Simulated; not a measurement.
# O2F4Sn4, PBE: a self-consistent calculation at fixed positions

Program: an electronic-structure code (development build), plane waves with its own PAW datasets. The cell matches entry 2106752 of the Crystallography Open Database, at 0.981 times its volume per atom.

## Input

Lengths are in Å, energies in eV and positions fractional. Keys for the starting density, mixing and convergence are left out.

```yaml
crystal:
  lattice:
    - [4.617931, 4.011877, 0.0]
    - [4.617931, -4.011877, 0.0]
    - [0.692878, 0.0, -4.993337]
  atoms:
    - { symbol: O, position: [0.392, 0.392, 0.697] }
    - { symbol: O, position: [0.608, 0.608, 0.303] }
    - { symbol: F, position: [0.854, 0.496, 0.801] }
    - { symbol: F, position: [0.504, 0.146, 0.199] }
    - { symbol: F, position: [0.146, 0.504, 0.199] }
    - { symbol: F, position: [0.496, 0.854, 0.801] }
    - { symbol: Sn, position: [0.2964, 0.7036, 0.5] }
    - { symbol: Sn, position: [0.7036, 0.2964, 0.5] }
    - { symbol: Sn, position: [0.2167, 0.2167, 0.9857] }
    - { symbol: Sn, position: [0.7833, 0.7833, 0.0143] }
kpoints:
  mp_grid: { grid: [3, 3, 4], shift: [0.5, 0.5, 0.5] }
magnetization:
  spin_polarized: false
scf:
  occupations: { method: fermi_dirac }
  lower_state_search: "off"
hamiltonian:
  pseudopotentials: { kind: paw }
  xc: pbe
basis:
  ecutwfc: 420
```

## Result

- Free energy: -28467.7039 eV per cell, -2846.7704 eV per atom (its zero depends on the PAW datasets)
- Energy extrapolated to zero smearing: -28467.7039 eV per cell
- Valence electrons: 96
- k-points at the start of the run: 12
- Spin: not polarised

Electrons near each atom are the smooth valence density's integral over a sphere (radii in Å: O 0.95, F 0.96, Sn 1.40). The spheres may overlap, only waves up to 11 Å⁻¹ are summed, and the values aren't ionic charges.

| Atom | Electrons |
|---|---|
| O 1 | 5.76 |
| O 2 | 5.76 |
| F 3 | 6.70 |
| F 4 | 6.70 |
| F 5 | 6.70 |
| F 6 | 6.70 |
| Sn 7 | 12.21 |
| Sn 8 | 12.21 |
| Sn 9 | 12.27 |
| Sn 10 | 12.27 |

Long-wave Fourier components of the smooth valence density, as its integral over the cell times exp(-iG·r), in electrons:

| h k l | d, Å | Re | Im |
|---|---|---|---|
| 0 1 0 | 6.032 | -15.7 | 0.00 |
| 1 0 0 | 6.032 | -15.7 | 0.00 |
| 0 0 1 | 4.993 | 4.46 | 0.00 |
| 1 1 0 | 4.574 | -10.6 | 0.00 |
| 0 1 1 | 4.030 | 9.80 | 0.00 |
| 1 0 1 | 4.030 | 9.80 | 0.00 |
| 1 -1 0 | 4.012 | -1.70 | 0.00 |
| 0 1 -1 | 3.686 | 11.5 | 0.00 |
| 1 0 -1 | 3.686 | 11.5 | 0.00 |
| 1 1 1 | 3.631 | -30.8 | 0.00 |
| 1 1 -1 | 3.163 | -46.2 | 0.00 |
| 1 -1 1 | 3.127 | 23.4 | 0.00 |
| 1 -1 -1 | 3.127 | 23.4 | 0.00 |
| 0 2 0 | 3.016 | -18.3 | 0.00 |

This state isn't known to be the ground state.
